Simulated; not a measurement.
# ZnWO6Sr2, r2SCAN: a self-consistent calculation at fixed positions

Program: an electronic-structure code (development build), plane waves with its own PAW datasets. The cell is a slab in vacuum. It was generated, and needn't be a real material.

## Input

Lengths are in Å, energies in eV and positions fractional. Keys for the starting density, mixing and convergence are left out.

```yaml
crystal:
  lattice:
    - [5.464871, 0.0, 0.0]
    - [-2.732914, 4.736638, 0.0]
    - [0.0, 0.0, 20.54052261]
  atoms:
    - { symbol: Zn, position: [0.30655, 0.718648, 0.52046571] }
    - { symbol: W, position: [0.964484, 0.02103, 0.41381615], spin: 1.0 }
    - { symbol: O, position: [0.087396, 0.82908, 0.4775347] }
    - { symbol: O, position: [0.949294, 0.540264, 0.58487214] }
    - { symbol: O, position: [0.454955, 0.572121, 0.58603361] }
    - { symbol: O, position: [0.578512, 0.837744, 0.48277238] }
    - { symbol: O, position: [0.136921, 0.391341, 0.47660888] }
    - { symbol: O, position: [0.438804, 0.001739, 0.57649398] }
    - { symbol: Sr, position: [0.635989, 0.362567, 0.47275535] }
    - { symbol: Sr, position: [0.929365, 0.01204, 0.58618385] }
kpoints:
  mp_grid: { grid: [4, 4, 1], shift: [0.0, 0.5, 0.0] }
magnetization:
  spin_polarized: true
scf:
  occupations: { method: cold, width: 0.1418 }
hamiltonian:
  pseudopotentials: { kind: paw }
  xc: r2scan
efield:
  axis: 3
  dipole_correction: true
  amplitude: 0.157
basis:
  ecutwfc: 500
```

## Result

- Free energy: -24234.5493 eV per cell, -2423.4549 eV per atom (its zero depends on the PAW datasets)
- Energy extrapolated to zero smearing: -24234.5496 eV per cell
- Valence electrons: 82
- k-points at the start of the run: 8
- Spin: collinear
- Total spin moment of the cell: about 0.0 μB

Electrons near each atom are the smooth valence density's integral over a sphere (radii in Å: Zn 1.40, W 1.40, O 0.95, Sr 1.40). The spheres may overlap, only waves up to 11 Å⁻¹ are summed, and the values aren't ionic charges. The spin moments are the program's own, from other spheres that don't overlap.

| Atom | Electrons | Spin moment, μB |
|---|---|---|
| Zn 1 | 14.67 | -0.25 |
| W 2 | 12.15 | 1.13 |
| O 3 | 5.74 | -0.04 |
| O 4 | 5.40 | -0.91 |
| O 5 | 5.43 | -0.90 |
| O 6 | 5.90 | -0.14 |
| O 7 | 5.68 | -0.01 |
| O 8 | 5.54 | -0.71 |
| Sr 9 | 8.03 | 0.02 |
| Sr 10 | 7.99 | 0.01 |

Long-wave Fourier components of the smooth valence density, as its integral over the cell times exp(-iG·r), in electrons:

| h k l | d, Å | Re | Im |
|---|---|---|---|
| 0 0 1 | 20.541 | -74.9 | 4.34 |
| 0 0 2 | 10.270 | 56.2 | -7.09 |
| 0 0 3 | 6.847 | -32.5 | 7.00 |
| 0 0 4 | 5.135 | 10.9 | -3.67 |
| 0 1 0 | 4.737 | 7.21 | 12.5 |
| 1 -1 0 | 4.734 | -0.15 | 9.59 |
| 1 0 0 | 4.734 | 6.55 | -5.31 |
| 0 1 1 | 4.615 | -9.27 | -16.2 |
| 0 1 -1 | 4.615 | -1.88 | -7.97 |
| 1 -1 1 | 4.613 | 1.34 | -14.2 |
| 1 -1 -1 | 4.613 | 2.13 | -3.23 |
| 1 0 1 | 4.613 | -3.04 | 1.00 |
| 1 0 -1 | 4.613 | -6.56 | 10.5 |
| 0 1 2 | 4.301 | 7.91 | 17.6 |

This state isn't known to be the ground state.
